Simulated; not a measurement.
# Cd4Ir3K, PBE: a self-consistent calculation at fixed positions

Program: an electronic-structure code (development build), plane waves with its own PAW datasets. The cell is a known structure type with other elements put in, at an estimated volume. It was generated, and needn't be a real material.

## Input

Lengths are in Å, energies in eV and positions fractional. Keys for the starting density, mixing and convergence are left out.

```yaml
crystal:
  lattice:
    - [2.151141, 3.72588, 0.0]
    - [-2.151141, 3.72588, 0.0]
    - [0.0, -2.48392, 11.517269]
  atoms:
    - { symbol: Cd, position: [0.08918, 0.08918, 0.26754] }
    - { symbol: Cd, position: [0.91082, 0.91082, 0.73246] }
    - { symbol: Cd, position: [0.30141, 0.30141, 0.90423] }
    - { symbol: Cd, position: [0.69859, 0.69859, 0.09577] }
    - { symbol: Ir, position: [0.22775, 0.22775, 0.68325] }
    - { symbol: Ir, position: [0.77225, 0.77225, 0.31675] }
    - { symbol: Ir, position: [0.0, 0.0, 0.0] }
    - { symbol: K, position: [0.5, 0.5, 0.5] }
kpoints:
  mp_grid: { grid: [5, 5, 2], shift: [0.5, 0.5, 0.0] }
magnetization:
  spin_polarized: false
scf:
  occupations: { method: fermi_dirac }
  lower_state_search: "off"
hamiltonian:
  pseudopotentials: { kind: paw }
  xc: pbe
basis:
  ecutwfc: 420
```

## Result

- Free energy: -70355.2777 eV per cell, -8794.4097 eV per atom (its zero depends on the PAW datasets)
- Energy extrapolated to zero smearing: -70355.1763 eV per cell
- Valence electrons: 140
- k-points at the start of the run: 18
- Spin: not polarised

Electrons near each atom are the smooth valence density's integral over a sphere (radii in Å: Cd 1.40, Ir 1.40, K 1.40). The spheres may overlap, only waves up to 11 Å⁻¹ are summed, and the values aren't ionic charges.

| Atom | Electrons |
|---|---|
| Cd 1 | 19.01 |
| Cd 2 | 19.01 |
| Cd 3 | 18.92 |
| Cd 4 | 18.92 |
| Ir 5 | 16.01 |
| Ir 6 | 16.01 |
| Ir 7 | 15.89 |
| K 8 | 7.90 |

Long-wave Fourier components of the smooth valence density, as its integral over the cell times exp(-iG·r), in electrons:

| h k l | d, Å | Re | Im |
|---|---|---|---|
| 0 0 1 | 11.517 | 22.2 | 0.00 |
| 0 0 2 | 5.759 | -19.4 | 0.00 |
| 0 0 3 | 3.839 | 32.2 | 0.00 |
| 1 0 0 | 3.704 | 25.3 | 0.00 |
| 1 1 -1 | 3.704 | 25.3 | 0.00 |
| 0 1 0 | 3.704 | 25.3 | 0.00 |
| 1 0 -1 | 3.642 | -15.9 | 0.00 |
| 0 1 -1 | 3.642 | -15.9 | 0.00 |
| 1 1 0 | 3.642 | -15.9 | 0.00 |
| 1 0 1 | 3.421 | 25.7 | 0.00 |
| 1 1 -2 | 3.421 | 25.7 | 0.00 |
| 0 1 1 | 3.421 | 25.7 | 0.00 |
| 1 0 -2 | 3.280 | -35.9 | 0.00 |
| 1 1 1 | 3.280 | -35.9 | 0.00 |

This state isn't known to be the ground state.
